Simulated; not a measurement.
# Mn2Hg2S4Br2, a composed functional +U: a self-consistent calculation at fixed positions

Program: an electronic-structure code (development build), plane waves with its own PAW datasets. The cell is a slab in vacuum. It was generated, and needn't be a real material.

## Input

Lengths are in Å, energies in eV and positions fractional. Keys for the starting density, mixing and convergence are left out.

```yaml
crystal:
  lattice:
    - [6.553839, 0.0, 0.0]
    - [0.265182, 9.576214, 0.0]
    - [0.0, 0.0, 13.456713]
  atoms:
    - { symbol: Mn, position: [0.081754, 0.497983, 0.144134], spin: 4.5 }
    - { symbol: Hg, position: [0.605057, 0.808164, 0.061174], spin: 0.0 }
    - { symbol: Hg, position: [0.549619, 0.190587, 0.219037], spin: 0.0 }
    - { symbol: S, position: [0.943507, 0.764187, 0.163258], spin: 0.0 }
    - { symbol: S, position: [0.220354, 0.245981, 0.120475], spin: 0.0 }
    - { symbol: Br, position: [0.760314, 0.435629, 0.036342], spin: 0.0 }
    - { symbol: Br, position: [0.419123, 0.574227, 0.240145], spin: 0.0 }
    - { symbol: S, position: [0.743728, 0.050077, 0.03843], spin: 0.0 }
    - { symbol: S, position: [0.426408, 0.95459, 0.242676], spin: 0.0 }
    - { symbol: Mn, position: [0.076958, 0.99661, 0.141731], spin: 4.5 }
kpoints:
  mp_grid: { grid: [3, 2, 1], shift: [0.5, 0.5, 0.0] }
magnetization:
  spin_polarized: true
scf:
  occupations: { method: gaussian, width: 0.1032 }
hamiltonian:
  pseudopotentials: { kind: paw }
  xc: { exchange: r2scan, correlation: pbe }
  hubbard:
    projectors: all-electron-ortho-atomic
    sites: [{ species: Mn, l: d, u_eff: 1.88 }]
basis:
  ecutwfc: 500
```

## Result

- Free energy: -44666.3182 eV per cell, -4466.6318 eV per atom (its zero depends on the PAW datasets)
- Energy extrapolated to zero smearing: -44666.3103 eV per cell
- Valence electrons: 108
- k-points at the start of the run: 3
- Spin: collinear
- Total spin moment of the cell: about 8.0 μB

Electrons near each atom are the smooth valence density's integral over a sphere (radii in Å: Mn 1.40, Hg 1.40, S 1.32, Br 1.40). The spheres may overlap, only waves up to 11 Å⁻¹ are summed, and the values aren't ionic charges. The spin moments are the program's own, from other spheres that don't overlap.

| Atom | Electrons | Spin moment, μB |
|---|---|---|
| Mn 1 | 13.60 | 4.50 |
| Hg 2 | 18.37 | 0.00 |
| Hg 3 | 18.43 | -0.01 |
| S 4 | 5.22 | -0.23 |
| S 5 | 5.21 | -0.24 |
| Br 6 | 6.04 | -0.07 |
| Br 7 | 6.03 | -0.07 |
| S 8 | 5.09 | -0.33 |
| S 9 | 5.13 | -0.30 |
| Mn 10 | 13.69 | 4.32 |

Long-wave Fourier components of the smooth valence density, as its integral over the cell times exp(-iG·r), in electrons:

| h k l | d, Å | Re | Im |
|---|---|---|---|
| 0 0 1 | 13.457 | 60.0 | -73.4 |
| 0 1 0 | 9.576 | 13.2 | 0.37 |
| 0 1 1 | 7.802 | 1.35 | -1.41 |
| 0 1 -1 | 7.802 | 13.0 | 16.5 |
| 0 0 2 | 6.728 | -12.9 | -61.5 |
| 1 0 0 | 6.551 | -11.1 | 6.08 |
| 1 0 1 | 5.890 | -3.79 | 18.7 |
| 1 0 -1 | 5.890 | 6.45 | 2.51 |
| 0 1 2 | 5.505 | 1.95 | 9.54 |
| 0 1 -2 | 5.505 | -4.77 | 23.3 |
| 1 1 0 | 5.478 | -16.3 | 8.71 |
| 1 -1 0 | 5.339 | -4.37 | 2.92 |
| 1 1 1 | 5.074 | -0.33 | 4.29 |
| 1 1 -1 | 5.074 | -27.5 | -11.4 |

This state isn't known to be the ground state.
